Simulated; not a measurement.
# Mg16O15C, r2SCAN: a self-consistent calculation at fixed positions

Program: an electronic-structure code (development build), plane waves with its own PAW datasets. The cell is a crystal's, with a point defect. It was generated, and needn't be a real material.

## Input

Lengths are in Å, energies in eV and positions fractional. Keys for the starting density, mixing and convergence are left out.

```yaml
crystal:
  lattice:
    - [-4.22046253, 4.22046253, 4.22046253]
    - [4.22046253, -4.22046253, 4.22046253]
    - [4.22046253, 4.22046253, -4.22046253]
  atoms:
    - { symbol: Mg, position: [0.000490894, 0.000490894, 0.0] }
    - { symbol: Mg, position: [0.000490894, 0.25, 0.750490894] }
    - { symbol: Mg, position: [0.0, 0.5, 0.5] }
    - { symbol: Mg, position: [0.0, 0.75, 0.25] }
    - { symbol: Mg, position: [0.25, 0.000490894, 0.750490894] }
    - { symbol: Mg, position: [0.25, 0.25, 0.5] }
    - { symbol: Mg, position: [0.25, 0.499509106, 0.249509106] }
    - { symbol: Mg, position: [0.25, 0.75, 0.0] }
    - { symbol: Mg, position: [0.5, 0.0, 0.5] }
    - { symbol: Mg, position: [0.499509106, 0.25, 0.249509106] }
    - { symbol: Mg, position: [0.499509106, 0.499509106, 0.0] }
    - { symbol: Mg, position: [0.5, 0.75, 0.75] }
    - { symbol: Mg, position: [0.75, 0.0, 0.25] }
    - { symbol: Mg, position: [0.75, 0.25, 0.0] }
    - { symbol: Mg, position: [0.75, 0.5, 0.75] }
    - { symbol: Mg, position: [0.75, 0.75, 0.5] }
    - { symbol: O, position: [0.5, 0.5, 0.5] }
    - { symbol: O, position: [0.5, 0.75, 0.25] }
    - { symbol: O, position: [0.5, 0.0, 0.0] }
    - { symbol: O, position: [0.5, 0.25, 0.75] }
    - { symbol: O, position: [0.75, 0.5, 0.25] }
    - { symbol: O, position: [0.75, 0.75, 0.0] }
    - { symbol: O, position: [0.75, 0.0, 0.75] }
    - { symbol: O, position: [0.75, 0.25, 0.5] }
    - { symbol: O, position: [0.0, 0.5, 0.0] }
    - { symbol: O, position: [0.0, 0.75, 0.75] }
    - { symbol: O, position: [0.0, 0.0, 0.5] }
    - { symbol: O, position: [0.0, 0.25, 0.25] }
    - { symbol: O, position: [0.25, 0.5, 0.75] }
    - { symbol: O, position: [0.25, 0.75, 0.5] }
    - { symbol: O, position: [0.25, 0.0, 0.25] }
    - { symbol: C, position: [0.25, 0.25, 0.0], spin: 2.0 }
kpoints:
  mp_grid: { grid: [3, 3, 3], shift: [0.0, 0.0, 0.0] }
magnetization:
  spin_polarized: true
scf:
  occupations: { method: fermi_dirac }
hamiltonian:
  pseudopotentials: { kind: paw }
  xc: r2scan
basis:
  ecutwfc: 500
```

## Result

- Free energy: -39648.6278 eV per cell, -1239.0196 eV per atom (its zero depends on the PAW datasets)
- Energy extrapolated to zero smearing: -39648.6223 eV per cell
- Valence electrons: 254
- k-points at the start of the run: 14 (the crystal's symmetry wasn't imposed)
- Spin: collinear

Electrons near each atom are the smooth valence density's integral over a sphere (radii in Å: Mg 1.40, O 0.95, C 1.06). The spheres may overlap, only waves up to 11 Å⁻¹ are summed, and the values aren't ionic charges. The spin moments are the program's own, from other spheres that don't overlap.

| Atom | Electrons | Spin moment, μB |
|---|---|---|
| Mg 1 | 9.72 | 0.02 |
| Mg 2 | 9.80 | -0.01 |
| Mg 3 | 9.68 | 0.00 |
| Mg 4 | 9.69 | 0.00 |
| Mg 5 | 9.72 | 0.02 |
| Mg 6 | 9.68 | 0.00 |
| Mg 7 | 9.72 | 0.02 |
| Mg 8 | 9.68 | 0.00 |
| Mg 9 | 9.68 | 0.00 |
| Mg 10 | 9.80 | -0.01 |
| Mg 11 | 9.72 | 0.02 |
| Mg 12 | 9.69 | 0.00 |
| Mg 13 | 9.68 | 0.00 |
| Mg 14 | 9.68 | 0.00 |
| Mg 15 | 9.68 | 0.00 |
| Mg 16 | 9.68 | 0.00 |
| O 17 | 5.82 | 0.02 |
| O 18 | 5.82 | 0.04 |
| O 19 | 5.82 | 0.02 |
| O 20 | 5.82 | 0.04 |
| O 21 | 5.82 | 0.02 |
| O 22 | 5.82 | 0.00 |
| O 23 | 5.82 | 0.02 |
| O 24 | 5.82 | 0.01 |
| O 25 | 5.82 | 0.02 |
| O 26 | 5.82 | 0.04 |
| O 27 | 5.82 | 0.02 |
| O 28 | 5.82 | 0.04 |
| O 29 | 5.82 | 0.02 |
| O 30 | 5.82 | 0.00 |
| O 31 | 5.82 | 0.02 |
| C 32 | 3.83 | 1.02 |

Long-wave Fourier components of the smooth valence density, as its integral over the cell times exp(-iG·r), in electrons:

| h k l | d, Å | Re | Im |
|---|---|---|---|
| 0 0 1 | 5.969 | -1.94 | 0.00 |
| 0 1 0 | 5.969 | 0.00 | 1.91 |
| 0 1 -1 | 5.969 | 0.00 | 1.94 |
| 1 0 0 | 5.969 | 0.00 | 1.94 |
| 1 0 -1 | 5.969 | 0.00 | 1.91 |
| 1 -1 0 | 5.969 | -1.94 | 0.00 |
| 1 1 -1 | 4.221 | 1.98 | 0.00 |
| 1 -1 1 | 4.221 | -2.26 | 0.00 |
| 1 -1 -1 | 4.221 | -1.98 | 0.00 |
| 0 1 1 | 3.446 | 0.00 | 1.97 |
| 0 1 -2 | 3.446 | 0.00 | 2.10 |
| 0 2 -1 | 3.446 | 1.97 | 0.00 |
| 1 0 1 | 3.446 | 0.00 | 2.10 |
| 1 0 -2 | 3.446 | 0.00 | 1.97 |

This state isn't known to be the ground state.
